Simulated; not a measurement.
# Si2Cu2Te2, a composed functional: a self-consistent calculation at fixed positions

Program: an electronic-structure code (development build), plane waves with its own PAW datasets. The cell is a known structure type with other elements put in, at an estimated volume. It was generated, and needn't be a real material.

## Input

Lengths are in Å, energies in eV and positions fractional. Keys for the starting density, mixing and convergence are left out.

```yaml
crystal:
  lattice:
    - [3.59949848, 0.0, 0.0]
    - [0.0, 3.59949848, 0.0]
    - [0.0, 0.0, 9.26100686]
  atoms:
    - { symbol: Si, position: [0.0, 0.0, 0.0], spin: 0.0 }
    - { symbol: Si, position: [0.5, 0.5, 0.0], spin: 0.0 }
    - { symbol: Cu, position: [0.0, 0.5, 0.225], spin: 1.0 }
    - { symbol: Cu, position: [0.5, 0.0, 0.775], spin: 1.0 }
    - { symbol: Te, position: [0.0, 0.5, 0.636], spin: 0.0 }
    - { symbol: Te, position: [0.5, 0.0, 0.364], spin: 0.0 }
kpoints:
  mp_grid: { grid: [5, 5, 2], shift: [0.0, 0.0, 0.0] }
magnetization:
  spin_polarized: true
scf:
  occupations: { method: methfessel_paxton, width: 0.2671 }
hamiltonian:
  pseudopotentials: { kind: paw }
  xc:
    exchange: { pbe: { weight: 1.0, kappa: 1.191, mu: 0.1385 } }
    correlation: { pbesol: 1.0 }
basis:
  ecutwfc: 420
```

## Result

- Free energy: -28278.6754 eV per cell, -4713.1126 eV per atom (its zero depends on the PAW datasets)
- Energy extrapolated to zero smearing: -28278.6775 eV per cell
- Valence electrons: 78
- k-points at the start of the run: 12
- Spin: collinear, with every site's spin moment under 0.01 μB

Electrons near each atom are the smooth valence density's integral over a sphere (radii in Å: Si 1.40, Cu 1.40, Te 1.40). The spheres may overlap, only waves up to 11 Å⁻¹ are summed, and the values aren't ionic charges.

| Atom | Electrons |
|---|---|
| Si 1 | 3.22 |
| Si 2 | 3.22 |
| Cu 3 | 18.37 |
| Cu 4 | 18.37 |
| Te 5 | 13.93 |
| Te 6 | 13.93 |

Long-wave Fourier components of the smooth valence density, as its integral over the cell times exp(-iG·r), in electrons:

| h k l | d, Å | Re | Im |
|---|---|---|---|
| 0 0 1 | 9.261 | -6.91 | 0.00 |
| 0 0 2 | 4.630 | -30.7 | 0.00 |
| 0 1 1 | 3.355 | 0.00 | 14.6 |
| 0 1 -1 | 3.355 | 0.00 | -14.6 |
| 1 0 1 | 3.355 | 0.00 | -14.6 |
| 1 0 -1 | 3.355 | 0.00 | 14.6 |
| 0 0 3 | 3.087 | 4.92 | 0.00 |
| 0 1 2 | 2.842 | 0.00 | 26.4 |
| 0 1 -2 | 2.842 | 0.00 | -26.4 |
| 1 0 2 | 2.842 | 0.00 | -26.4 |
| 1 0 -2 | 2.842 | 0.00 | 26.4 |
| 1 1 0 | 2.545 | -41.7 | 0.00 |
| 1 -1 0 | 2.545 | -41.7 | 0.00 |
| 1 1 1 | 2.454 | 6.79 | 0.00 |

This state isn't known to be the ground state.
